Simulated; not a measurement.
# Pb2Pd4Y2, a composed functional: a self-consistent calculation at fixed positions

Program: an electronic-structure code (development build), plane waves with its own PAW datasets. The cell is strained, with displaced atoms. It was generated, and needn't be a real material.

## Input

Lengths are in Å, energies in eV and positions fractional. Keys for the starting density, mixing and convergence are left out.

```yaml
crystal:
  lattice:
    - [-3.393666, 0.109886, 3.353206]
    - [3.452119, -0.036277, 3.411659]
    - [-0.146163, 6.822, 0.073609]
  atoms:
    - { symbol: Pb, position: [0.033351, 0.974613, 0.003597] }
    - { symbol: Pb, position: [0.517248, 0.49436, 0.525807] }
    - { symbol: Pd, position: [0.996444, 0.533405, 0.259234] }
    - { symbol: Pd, position: [0.483596, 0.030476, 0.749294] }
    - { symbol: Pd, position: [0.994316, 0.467499, 0.763673] }
    - { symbol: Pd, position: [0.498544, 0.999726, 0.22606] }
    - { symbol: "Y", position: [0.03093, 0.988381, 0.514921] }
    - { symbol: "Y", position: [0.515751, 0.516042, 0.031386] }
kpoints:
  mp_grid: { grid: [2, 2, 2], shift: [0, 0, 0] }
magnetization:
  spin_polarized: false
scf:
  occupations: { method: fermi_dirac }
hamiltonian:
  pseudopotentials: { kind: paw }
  xc:
    exchange: pbe
    correlation: pbe
    exx: { coeff: 0.138, omega: 0.166 }
basis:
  ecutwfc: 420
```

## Result

The hybrid ran on the mesh above. Its free energy and density were then corrected to a 4×4×3 mesh, by adding the change that a PBE run showed between the two meshes.

- Free energy: -59419.2465 eV per cell, -7427.4058 eV per atom (its zero depends on the PAW datasets)
- Valence electrons: 122
- k-points at the start of the run: 8
- Spin: not polarised

Electrons near each atom are the smooth valence density's integral over a sphere (radii in Å: Pb 1.40, Pd 1.40, Y 1.40). The spheres may overlap, only waves up to 11 Å⁻¹ are summed, and the values aren't ionic charges.

| Atom | Electrons |
|---|---|
| Pb 1 | 12.21 |
| Pb 2 | 12.16 |
| Pd 3 | 17.39 |
| Pd 4 | 17.41 |
| Pd 5 | 17.37 |
| Pd 6 | 17.40 |
| Y 7 | 8.92 |
| Y 8 | 8.98 |

Long-wave Fourier components of the smooth valence density, as the integral over the cell of the density times exp(-iG·r), in electrons:

| h k l | d, Å | Re | Im |
|---|---|---|---|
| 0 0 1 | 6.816 | 2.88 | 0.90 |
| 0 1 0 | 4.853 | 0.23 | -0.07 |
| 1 0 0 | 4.767 | -0.23 | -2.62 |
| 1 0 1 | 3.993 | 4.83 | -0.85 |
| 0 1 -1 | 3.981 | -1.65 | 1.46 |
| 0 1 1 | 3.926 | 15.5 | 1.76 |
| 1 0 -1 | 3.825 | 2.46 | -1.07 |
| 1 -1 0 | 3.420 | -22.2 | -10.5 |
| 0 0 2 | 3.408 | -22.6 | -6.80 |
| 1 1 0 | 3.381 | -21.9 | -2.63 |
| 1 -1 1 | 3.111 | -3.44 | 0.83 |
| 1 1 1 | 3.056 | 1.73 | -0.02 |
| 1 -1 -1 | 3.006 | -1.16 | -0.67 |
| 1 1 -1 | 3.003 | -5.79 | -1.18 |

This state isn't known to be the ground state.
